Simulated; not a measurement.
# Ce2As4Cu2, PBE: a self-consistent calculation at fixed positions

Program: an electronic-structure code (development build), plane waves with its own PAW datasets. The cell is a known structure type with other elements put in, at an estimated volume. It was generated, and needn't be a real material.

## Input

Lengths are in Å, energies in eV and positions fractional. Keys for the starting density, mixing and convergence are left out.

```yaml
crystal:
  lattice:
    - [3.950548, 0.0, 0.0]
    - [0.0, 3.950548, 0.0]
    - [0.0, 0.0, 10.022953]
  atoms:
    - { symbol: Ce, position: [0.25, 0.25, 0.23632] }
    - { symbol: Ce, position: [0.75, 0.75, 0.76368] }
    - { symbol: As, position: [0.75, 0.25, 0.0] }
    - { symbol: As, position: [0.25, 0.75, 0.0] }
    - { symbol: As, position: [0.75, 0.75, 0.33565] }
    - { symbol: As, position: [0.25, 0.25, 0.66435] }
    - { symbol: Cu, position: [0.75, 0.25, 0.5] }
    - { symbol: Cu, position: [0.25, 0.75, 0.5] }
kpoints:
  mp_grid: { grid: [5, 5, 2], shift: [0.5, 0.5, 0.0] }
magnetization:
  spin_polarized: false
scf:
  occupations: { method: gaussian, width: 0.2031 }
  lower_state_search: "off"
hamiltonian:
  pseudopotentials: { kind: paw }
  xc: pbe
basis:
  ecutwfc: 420
```

## Result

- Free energy: -45832.7538 eV per cell, -5729.0942 eV per atom (its zero depends on the PAW datasets)
- Energy extrapolated to zero smearing: -45832.6428 eV per cell
- Valence electrons: 122
- k-points at the start of the run: 12
- Spin: not polarised

Electrons near each atom are the smooth valence density's integral over a sphere (radii in Å: Ce 1.40, As 1.40, Cu 1.40). The spheres may overlap, only waves up to 11 Å⁻¹ are summed, and the values aren't ionic charges.

| Atom | Electrons |
|---|---|
| Ce 1 | 9.38 |
| Ce 2 | 9.38 |
| As 3 | 14.00 |
| As 4 | 14.00 |
| As 5 | 14.31 |
| As 6 | 14.31 |
| Cu 7 | 18.56 |
| Cu 8 | 18.56 |

Long-wave Fourier components of the smooth valence density, as its integral over the cell times exp(-iG·r), in electrons:

| h k l | d, Å | Re | Im |
|---|---|---|---|
| 0 0 1 | 10.023 | -21.1 | 0.00 |
| 0 0 2 | 5.011 | 31.3 | 0.00 |
| 0 1 1 | 3.675 | 7.29 | 0.00 |
| 0 1 -1 | 3.675 | -7.29 | 0.00 |
| 1 0 1 | 3.675 | 7.29 | 0.00 |
| 1 0 -1 | 3.675 | -7.29 | 0.00 |
| 0 0 3 | 3.341 | 9.70 | 0.00 |
| 0 1 2 | 3.103 | -19.8 | 0.00 |
| 0 1 -2 | 3.103 | 19.8 | 0.00 |
| 1 0 2 | 3.103 | -19.8 | 0.00 |
| 1 0 -2 | 3.103 | 19.8 | 0.00 |
| 1 1 0 | 2.793 | 20.3 | 0.00 |
| 1 -1 0 | 2.793 | -20.3 | 0.00 |
| 1 1 1 | 2.691 | -0.09 | 0.00 |

This state isn't known to be the ground state.
